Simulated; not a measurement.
# F6RhCs2, PBE: a self-consistent calculation at fixed positions

Program: an electronic-structure code (development build), plane waves with its own PAW datasets. The cell is a known structure type with other elements put in, at an estimated volume. It was generated, and needn't be a real material. It carries a charge of -1 e.

## Input

Lengths are in Å, energies in eV and positions fractional. Keys for the starting density, mixing and convergence are left out.

```yaml
crystal:
  lattice:
    - [0.0, 4.547583, 4.547583]
    - [4.547583, 0.0, 4.547583]
    - [4.547583, 4.547583, 0.0]
  atoms:
    - { symbol: F, position: [0.79, 0.21, 0.21] }
    - { symbol: F, position: [0.21, 0.79, 0.21] }
    - { symbol: F, position: [0.21, 0.79, 0.79] }
    - { symbol: F, position: [0.79, 0.21, 0.79] }
    - { symbol: F, position: [0.21, 0.21, 0.79] }
    - { symbol: F, position: [0.79, 0.79, 0.21] }
    - { symbol: Rh, position: [0.0, 0.0, 0.0] }
    - { symbol: Cs, position: [0.25, 0.25, 0.25] }
    - { symbol: Cs, position: [0.75, 0.75, 0.75] }
kpoints:
  mp_grid: { grid: [4, 4, 4], shift: [0.0, 0.0, 0.0] }
magnetization:
  spin_polarized: false
scf:
  occupations: { method: fermi_dirac, width: 0.0133 }
  lower_state_search: "off"
hamiltonian:
  pseudopotentials: { kind: paw }
  xc: pbe
total_charge: -1
basis:
  ecutwfc: 420
```

## Result

- Free energy: -22593.9720 eV per cell, -2510.4413 eV per atom (its zero depends on the PAW datasets)
- Energy extrapolated to zero smearing: -22593.9720 eV per cell
- Valence electrons: 78
- k-points at the start of the run: 8
- Spin: not polarised

Electrons near each atom are the smooth valence density's integral over a sphere (radii in Å: F 0.96, Rh 1.40, Cs 1.40). The spheres may overlap, only waves up to 11 Å⁻¹ are summed, and the values aren't ionic charges.

| Atom | Electrons |
|---|---|
| F 1 | 6.74 |
| F 2 | 6.74 |
| F 3 | 6.74 |
| F 4 | 6.74 |
| F 5 | 6.74 |
| F 6 | 6.74 |
| Rh 7 | 17.38 |
| Cs 8 | 6.72 |
| Cs 9 | 6.72 |

Long-wave Fourier components of the smooth valence density, as the integral over the cell of the density times exp(-iG·r), in electrons:

| h k l | d, Å | Re | Im |
|---|---|---|---|
| 0 0 1 | 5.251 | 24.0 | 0.00 |
| 0 1 0 | 5.251 | 24.0 | 0.00 |
| 1 0 0 | 5.251 | 24.0 | 0.00 |
| 1 1 1 | 5.251 | 24.0 | 0.00 |
| 0 1 1 | 4.548 | 17.2 | 0.00 |
| 1 0 1 | 4.548 | 17.2 | 0.00 |
| 1 1 0 | 4.548 | 17.2 | 0.00 |
| 0 1 -1 | 3.216 | 9.33 | 0.00 |
| 1 0 -1 | 3.216 | 9.33 | 0.00 |
| 1 1 2 | 3.216 | 9.33 | 0.00 |
| 1 -1 0 | 3.216 | 9.33 | 0.00 |
| 1 2 1 | 3.216 | 9.33 | 0.00 |
| 2 1 1 | 3.216 | 9.33 | 0.00 |
| 0 1 2 | 2.742 | 7.81 | 0.00 |

This state isn't known to be the ground state.
